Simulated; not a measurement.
# Ba2B2Zn2, PBE: a self-consistent calculation at fixed positions

Program: an electronic-structure code (development build), plane waves with its own PAW datasets. The cell is a known structure type with other elements put in, then strained and with its atoms displaced. It was generated, and needn't be a real material.

## Input

Lengths are in Å, energies in eV and positions fractional. Keys for the starting density, mixing and convergence are left out.

```yaml
crystal:
  lattice:
    - [2.110003, 3.642445, -0.001274]
    - [-2.033351, 3.598189, 0.017571]
    - [-0.041596, 0.020768, 9.264917]
  atoms:
    - { symbol: Ba, position: [0.011924, 0.998294, 0.999103] }
    - { symbol: Ba, position: [0.976372, 0.012347, 0.489496] }
    - { symbol: B, position: [0.306848, 0.344269, 0.246128] }
    - { symbol: B, position: [0.669991, 0.673461, 0.760578] }
    - { symbol: Zn, position: [0.334333, 0.355626, 0.755576] }
    - { symbol: Zn, position: [0.673408, 0.669626, 0.247005] }
kpoints:
  mp_grid: { grid: [5, 5, 2], shift: [0.5, 0.0, 0.5] }
magnetization:
  spin_polarized: false
scf:
  occupations: { method: fermi_dirac, width: 0.0458 }
  lower_state_search: "off"
hamiltonian:
  pseudopotentials: { kind: paw }
  xc: pbe
basis:
  ecutwfc: 420
```

## Result

- Free energy: -18846.6129 eV per cell, -3141.1021 eV per atom (its zero depends on the PAW datasets)
- Energy extrapolated to zero smearing: -18846.5917 eV per cell
- Valence electrons: 50
- k-points at the start of the run: 25
- Spin: not polarised

Electrons near each atom are the smooth valence density's integral over a sphere (radii in Å: Ba 1.40, B 1.15, Zn 1.40). The spheres may overlap, only waves up to 11 Å⁻¹ are summed, and the values aren't ionic charges.

| Atom | Electrons |
|---|---|
| Ba 1 | 7.40 |
| Ba 2 | 7.39 |
| B 3 | 2.36 |
| B 4 | 2.33 |
| Zn 5 | 11.23 |
| Zn 6 | 11.28 |

Long-wave Fourier components of the smooth valence density, as its integral over the cell times exp(-iG·r), in electrons:

| h k l | d, Å | Re | Im |
|---|---|---|---|
| 0 0 1 | 9.265 | 0.91 | -0.54 |
| 0 0 2 | 4.632 | -12.8 | 1.40 |
| 1 0 0 | 3.629 | -1.22 | 0.44 |
| 1 1 0 | 3.620 | -1.31 | 0.89 |
| 0 1 0 | 3.563 | -2.84 | 0.59 |
| 1 0 -1 | 3.385 | -13.0 | -0.15 |
| 1 1 1 | 3.377 | -13.3 | 1.00 |
| 1 0 1 | 3.373 | 12.4 | -1.82 |
| 1 1 -1 | 3.366 | 12.8 | -1.93 |
| 0 1 1 | 3.337 | 11.7 | -0.93 |
| 0 1 -1 | 3.314 | -12.3 | 1.57 |
| 0 0 3 | 3.088 | -1.67 | -0.57 |
| 1 0 -2 | 2.865 | 14.6 | -0.10 |
| 1 1 2 | 2.859 | 14.4 | -0.41 |

This state isn't known to be the ground state.
